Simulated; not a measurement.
# O4F4Sb4, PBE: a self-consistent calculation at fixed positions

Program: an electronic-structure code (development build), plane waves with its own PAW datasets. The cell matches entry 1528321 of the Crystallography Open Database, at 1.020 times its volume per atom.

## Input

Lengths are in Å, energies in eV and positions fractional. Keys for the starting density, mixing and convergence are left out.

```yaml
crystal:
  lattice:
    - [8.931849, 0.0, 0.0]
    - [0.0, 4.126186, 0.0]
    - [0.0, 0.0, 5.519365]
  atoms:
    - { symbol: O, position: [0.0542, 0.75, 0.0903] }
    - { symbol: O, position: [0.4458, 0.25, 0.5903] }
    - { symbol: O, position: [0.5542, 0.75, 0.4097] }
    - { symbol: O, position: [0.9458, 0.25, 0.9097] }
    - { symbol: F, position: [0.2662, 0.25, 0.0473] }
    - { symbol: F, position: [0.2338, 0.75, 0.5473] }
    - { symbol: F, position: [0.7662, 0.25, 0.4527] }
    - { symbol: F, position: [0.7338, 0.75, 0.9527] }
    - { symbol: Sb, position: [0.07071, 0.25, 0.21242] }
    - { symbol: Sb, position: [0.42929, 0.75, 0.71242] }
    - { symbol: Sb, position: [0.57071, 0.25, 0.28758] }
    - { symbol: Sb, position: [0.92929, 0.75, 0.78758] }
kpoints:
  mp_grid: { grid: [2, 4, 3], shift: [0.5, 0.5, 0.5] }
magnetization:
  spin_polarized: false
scf:
  occupations: { method: fermi_dirac }
  lower_state_search: "off"
hamiltonian:
  pseudopotentials: { kind: paw }
  xc: pbe
basis:
  ecutwfc: 420
```

## Result

- Free energy: -31441.3795 eV per cell, -2620.1150 eV per atom (its zero depends on the PAW datasets)
- Energy extrapolated to zero smearing: -31441.3795 eV per cell
- Valence electrons: 112
- k-points at the start of the run: 4
- Spin: not polarised

Electrons near each atom are the smooth valence density's integral over a sphere (radii in Å: O 0.95, F 0.96, Sb 1.40). The spheres may overlap, only waves up to 11 Å⁻¹ are summed, and the values aren't ionic charges.

| Atom | Electrons |
|---|---|
| O 1 | 5.74 |
| O 2 | 5.74 |
| O 3 | 5.74 |
| O 4 | 5.74 |
| F 5 | 6.71 |
| F 6 | 6.71 |
| F 7 | 6.71 |
| F 8 | 6.71 |
| Sb 9 | 13.23 |
| Sb 10 | 13.23 |
| Sb 11 | 13.23 |
| Sb 12 | 13.23 |

Long-wave Fourier components of the smooth valence density, as its integral over the cell times exp(-iG·r), in electrons:

| h k l | d, Å | Re | Im |
|---|---|---|---|
| 1 0 1 | 4.695 | 24.1 | 0.00 |
| 1 0 -1 | 4.695 | 24.1 | 0.00 |
| 2 0 0 | 4.466 | 20.2 | 0.00 |
| 2 0 1 | 3.472 | -34.5 | 0.00 |
| 2 0 -1 | 3.472 | 34.5 | 0.00 |
| 0 1 1 | 3.305 | -33.1 | 0.00 |
| 0 1 -1 | 3.305 | 33.1 | 0.00 |
| 1 1 1 | 3.099 | -19.4 | 0.00 |
| 1 1 -1 | 3.099 | -19.4 | 0.00 |
| 1 -1 1 | 3.099 | 19.4 | 0.00 |
| 1 -1 -1 | 3.099 | 19.4 | 0.00 |
| 2 1 0 | 3.031 | -11.7 | 0.00 |
| 2 -1 0 | 3.031 | 11.7 | 0.00 |
| 0 0 2 | 2.760 | -4.60 | 0.00 |

This state isn't known to be the ground state.
